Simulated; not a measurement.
# Sn2Pd4Tb2, r2SCAN: a self-consistent calculation at fixed positions

Program: an electronic-structure code (development build), plane waves with its own PAW datasets. The cell is disordered. It was generated, and needn't be a real material.

## Input

Lengths are in Å, energies in eV and positions fractional. Keys for the starting density, mixing and convergence are left out.

```yaml
crystal:
  lattice:
    - [5.963698, -1.092979, -0.065088]
    - [1.117082, 5.404603, 0.636958]
    - [-0.471393, 0.198383, 4.801142]
  atoms:
    - { symbol: Sn, position: [0.585226, 0.105663, 0.004673] }
    - { symbol: Sn, position: [0.248308, 0.1107, 0.638168] }
    - { symbol: Pd, position: [0.354153, 0.524942, 0.073892] }
    - { symbol: Pd, position: [0.803566, 0.830936, 0.622115] }
    - { symbol: Pd, position: [0.938657, 0.471017, 0.996732] }
    - { symbol: Pd, position: [0.350111, 0.663938, 0.553846] }
    - { symbol: Tb, position: [0.042732, 0.948145, 0.134838] }
    - { symbol: Tb, position: [0.716893, 0.346574, 0.485685] }
kpoints:
  mp_grid: { grid: [3, 3, 4], shift: [0.0, 0.0, 0.5] }
magnetization:
  spin_polarized: false
scf:
  occupations: { method: methfessel_paxton, width: 0.1384 }
hamiltonian:
  pseudopotentials: { kind: paw }
  xc: r2scan
basis:
  ecutwfc: 500
```

## Result

- Free energy: -59924.2134 eV per cell, -7490.5267 eV per atom (its zero depends on the PAW datasets)
- Energy extrapolated to zero smearing: -59924.2269 eV per cell
- Valence electrons: 138
- k-points at the start of the run: 18
- Spin: not polarised

Electrons near each atom are the smooth valence density's integral over a sphere (radii in Å: Sn 1.40, Pd 1.40, Tb 1.40). The spheres may overlap, only waves up to 11 Å⁻¹ are summed, and the values aren't ionic charges.

| Atom | Electrons |
|---|---|
| Sn 1 | 12.54 |
| Sn 2 | 12.50 |
| Pd 3 | 17.43 |
| Pd 4 | 17.38 |
| Pd 5 | 17.46 |
| Pd 6 | 17.42 |
| Tb 7 | 17.01 |
| Tb 8 | 16.98 |

Long-wave Fourier components of the smooth valence density, as its integral over the cell times exp(-iG·r), in electrons:

| h k l | d, Å | Re | Im |
|---|---|---|---|
| 1 0 0 | 6.020 | 3.19 | 1.27 |
| 0 1 0 | 5.501 | -7.30 | 4.21 |
| 0 0 1 | 4.751 | 2.30 | 4.34 |
| 1 1 0 | 4.138 | 20.1 | 8.47 |
| 1 -1 0 | 3.988 | -0.15 | -2.05 |
| 1 0 -1 | 3.964 | 17.1 | -2.97 |
| 0 1 1 | 3.869 | -9.03 | -3.64 |
| 1 0 1 | 3.532 | 8.01 | -11.9 |
| 0 1 -1 | 3.373 | -0.30 | -12.0 |
| 1 -1 -1 | 3.364 | -7.27 | 0.76 |
| 1 1 1 | 3.156 | -7.38 | -7.08 |
| 1 1 -1 | 3.086 | -13.7 | 31.8 |
| 2 0 0 | 3.010 | -12.4 | 19.9 |
| 1 -1 1 | 2.817 | -8.33 | 3.63 |

This state isn't known to be the ground state.
